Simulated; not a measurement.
# Cs2PbCl6, r2SCAN: a self-consistent calculation at fixed positions

Program: an electronic-structure code (development build), plane waves with its own PAW datasets. The cell matches entry 1010403 of the Crystallography Open Database, at 1.005 times its volume per atom.

## Input

Lengths are in Å, energies in eV and positions fractional. Keys for the starting density, mixing and convergence are left out.

```yaml
crystal:
  lattice:
    - [0.0, 5.21621388, 5.21621388]
    - [5.21621388, 0.0, 5.21621388]
    - [5.21621388, 5.21621388, 0.0]
  atoms:
    - { symbol: Cs, position: [0.25, 0.25, 0.25] }
    - { symbol: Cs, position: [0.75, 0.75, 0.75] }
    - { symbol: Pb, position: [0.0, 0.0, 0.0] }
    - { symbol: Cl, position: [0.76, 0.24, 0.24] }
    - { symbol: Cl, position: [0.24, 0.76, 0.24] }
    - { symbol: Cl, position: [0.24, 0.76, 0.76] }
    - { symbol: Cl, position: [0.76, 0.24, 0.76] }
    - { symbol: Cl, position: [0.24, 0.24, 0.76] }
    - { symbol: Cl, position: [0.76, 0.76, 0.24] }
kpoints:
  mp_grid: { grid: [3, 3, 3], shift: [0.0, 0.0, 0.0] }
magnetization:
  spin_polarized: true
scf:
  occupations: { method: fermi_dirac, width: 0.017 }
hamiltonian:
  pseudopotentials: { kind: paw }
  xc: r2scan
basis:
  ecutwfc: 500
```

## Result

- Free energy: -29808.2608 eV per cell, -3312.0290 eV per atom (its zero depends on the PAW datasets)
- Energy extrapolated to zero smearing: -29808.2608 eV per cell
- Valence electrons: 74
- k-points at the start of the run: 4
- Spin: collinear, with every site's spin moment under 0.01 μB

Electrons near each atom are the smooth valence density's integral over a sphere (radii in Å: Cs 1.40, Pb 1.40, Cl 1.28). The spheres may overlap, only waves up to 11 Å⁻¹ are summed, and the values aren't ionic charges.

| Atom | Electrons |
|---|---|
| Cs 1 | 6.68 |
| Cs 2 | 6.68 |
| Pb 3 | 12.01 |
| Cl 4 | 6.21 |
| Cl 5 | 6.21 |
| Cl 6 | 6.21 |
| Cl 7 | 6.21 |
| Cl 8 | 6.21 |
| Cl 9 | 6.21 |

Long-wave Fourier components of the smooth valence density, as its integral over the cell times exp(-iG·r), in electrons:

| h k l | d, Å | Re | Im |
|---|---|---|---|
| 0 0 1 | 6.023 | 13.7 | 0.00 |
| 0 1 0 | 6.023 | 13.7 | 0.00 |
| 1 0 0 | 6.023 | 13.7 | 0.00 |
| 1 1 1 | 6.023 | 13.7 | 0.00 |
| 0 1 1 | 5.216 | 10.2 | 0.00 |
| 1 0 1 | 5.216 | 10.2 | 0.00 |
| 1 1 0 | 5.216 | 10.2 | 0.00 |
| 1 2 1 | 3.688 | 8.35 | 0.00 |
| 2 1 1 | 3.688 | 8.35 | 0.00 |
| 0 1 -1 | 3.688 | 8.35 | 0.00 |
| 1 0 -1 | 3.688 | 8.35 | 0.00 |
| 1 1 2 | 3.688 | 8.35 | 0.00 |
| 1 -1 0 | 3.688 | 8.35 | 0.00 |
| 0 2 1 | 3.146 | 7.25 | 0.00 |

This state isn't known to be the ground state.
